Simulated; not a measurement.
# S3Mo, PBE0: a self-consistent calculation at fixed positions

Program: an electronic-structure code (development build), plane waves with its own PAW datasets. The cell is a known structure type with other elements put in, then strained and with its atoms displaced. It was generated, and needn't be a real material.

## Input

Lengths are in Å, energies in eV and positions fractional. Keys for the starting density, mixing and convergence are left out.

```yaml
crystal:
  lattice:
    - [4.619894, 0.027626, -0.037954]
    - [0.027626, 4.710795, 0.034983]
    - [-0.037954, 0.034983, 4.418563]
  atoms:
    - { symbol: S, position: [0.498004, 0.963482, 0.96832], spin: 0.0 }
    - { symbol: S, position: [0.996318, 0.494432, 0.978563], spin: 0.0 }
    - { symbol: S, position: [0.996871, 0.035896, 0.509976], spin: 0.0 }
    - { symbol: Mo, position: [0.005239, 0.990078, 0.977334], spin: 2.0 }
kpoints:
  mp_grid: { grid: [4, 4, 4], shift: [0, 0, 0] }
magnetization:
  spin_polarized: true
scf:
  occupations: { method: gaussian, width: 0.0175 }
hamiltonian:
  pseudopotentials: { kind: paw }
  xc: pbe0
basis:
  ecutwfc: 420
```

## Result

- Free energy: -7664.5503 eV per cell, -1916.1376 eV per atom (its zero depends on the PAW datasets)
- Energy extrapolated to zero smearing: -7664.5503 eV per cell
- Valence electrons: 32
- k-points at the start of the run: 36
- Spin: collinear, with every site's spin moment under 0.01 μB

Electrons near each atom are the smooth valence density's integral over a sphere (radii in Å: S 1.32, Mo 1.40). The spheres may overlap, only waves up to 11 Å⁻¹ are summed, and the values aren't ionic charges.

| Atom | Electrons |
|---|---|
| S 1 | 5.41 |
| S 2 | 5.35 |
| S 3 | 5.63 |
| Mo 4 | 13.11 |

Long-wave Fourier components of the smooth valence density, as its integral over the cell times exp(-iG·r), in electrons:

| h k l | d, Å | Re | Im |
|---|---|---|---|
| 0 1 0 | 4.710 | 14.5 | 0.55 |
| 1 0 0 | 4.619 | 14.6 | -0.23 |
| 0 0 1 | 4.418 | 14.1 | 3.09 |
| 1 1 0 | 3.318 | 5.32 | -1.25 |
| 1 -1 0 | 3.278 | 5.20 | 0.56 |
| 0 1 1 | 3.247 | 4.96 | 3.25 |
| 1 0 -1 | 3.220 | 5.11 | -1.53 |
| 0 1 -1 | 3.198 | 5.19 | 0.09 |
| 1 0 1 | 3.166 | 5.11 | 0.90 |
| 1 -1 -1 | 2.662 | 0.56 | -1.15 |
| 1 1 -1 | 2.655 | 0.46 | -0.48 |
| 1 1 1 | 2.651 | 0.69 | 0.48 |
| 1 -1 1 | 2.604 | 0.62 | -0.19 |
| 0 2 0 | 2.355 | 9.78 | 0.79 |

This state isn't known to be the ground state.
